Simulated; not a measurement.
# Sc3TaO6, PBE: a self-consistent calculation at fixed positions

Program: an electronic-structure code (development build), plane waves with its own PAW datasets. The cell is a known structure type with other elements put in, at an estimated volume. It was generated, and needn't be a real material.

## Input

Lengths are in Å, energies in eV and positions fractional. Keys for the starting density, mixing and convergence are left out.

```yaml
crystal:
  lattice:
    - [0.0, 3.782403, 3.782403]
    - [3.782403, 0.0, 3.782403]
    - [3.782403, 3.782403, 0.0]
  atoms:
    - { symbol: Sc, position: [0.5, 0.5, 0.5] }
    - { symbol: Ta, position: [0.0, 0.0, 0.0] }
    - { symbol: O, position: [0.75, 0.25, 0.25] }
    - { symbol: O, position: [0.25, 0.75, 0.25] }
    - { symbol: O, position: [0.25, 0.75, 0.75] }
    - { symbol: O, position: [0.75, 0.25, 0.75] }
    - { symbol: O, position: [0.25, 0.25, 0.75] }
    - { symbol: O, position: [0.75, 0.75, 0.25] }
    - { symbol: Sc, position: [0.25, 0.25, 0.25] }
    - { symbol: Sc, position: [0.75, 0.75, 0.75] }
kpoints:
  mp_grid: { grid: [4, 4, 4], shift: [0.0, 0.0, 0.0] }
magnetization:
  spin_polarized: false
scf:
  occupations: { method: fermi_dirac }
  lower_state_search: "off"
hamiltonian:
  pseudopotentials: { kind: paw }
  xc: pbe
total_charge: -1
basis:
  ecutwfc: 420
```

## Result

- Free energy: -19737.8540 eV per cell, -1973.7854 eV per atom (its zero depends on the PAW datasets)
- Energy extrapolated to zero smearing: -19737.7265 eV per cell
- Valence electrons: 83
- k-points at the start of the run: 8
- Spin: not polarised

Electrons near each atom are the smooth valence density's integral over a sphere (radii in Å: Sc 1.40, Ta 1.40, O 0.95). The spheres may overlap, only waves up to 11 Å⁻¹ are summed, and the values aren't ionic charges.

| Atom | Electrons |
|---|---|
| Sc 1 | 11.93 |
| Ta 2 | 13.17 |
| O 3 | 5.89 |
| O 4 | 5.89 |
| O 5 | 5.89 |
| O 6 | 5.89 |
| O 7 | 5.89 |
| O 8 | 5.89 |
| Sc 9 | 9.51 |
| Sc 10 | 9.51 |

Long-wave Fourier components of the smooth valence density, as its integral over the cell times exp(-iG·r), in electrons:

| h k l | d, Å | Re | Im |
|---|---|---|---|
| 0 0 1 | 4.367 | 0.81 | 0.00 |
| 0 1 0 | 4.367 | 0.81 | 0.00 |
| 1 0 0 | 4.367 | 0.81 | 0.00 |
| 1 1 1 | 4.367 | 0.81 | 0.00 |
| 0 1 1 | 3.782 | 10.9 | 0.00 |
| 1 0 1 | 3.782 | 10.9 | 0.00 |
| 1 1 0 | 3.782 | 10.9 | 0.00 |
| 0 1 -1 | 2.675 | 14.7 | 0.00 |
| 1 0 -1 | 2.675 | 14.7 | 0.00 |
| 1 1 2 | 2.675 | 14.7 | 0.00 |
| 1 2 1 | 2.675 | 14.7 | 0.00 |
| 1 -1 0 | 2.675 | 14.7 | 0.00 |
| 2 1 1 | 2.675 | 14.7 | 0.00 |
| 0 1 2 | 2.281 | -0.40 | 0.00 |

This state isn't known to be the ground state.
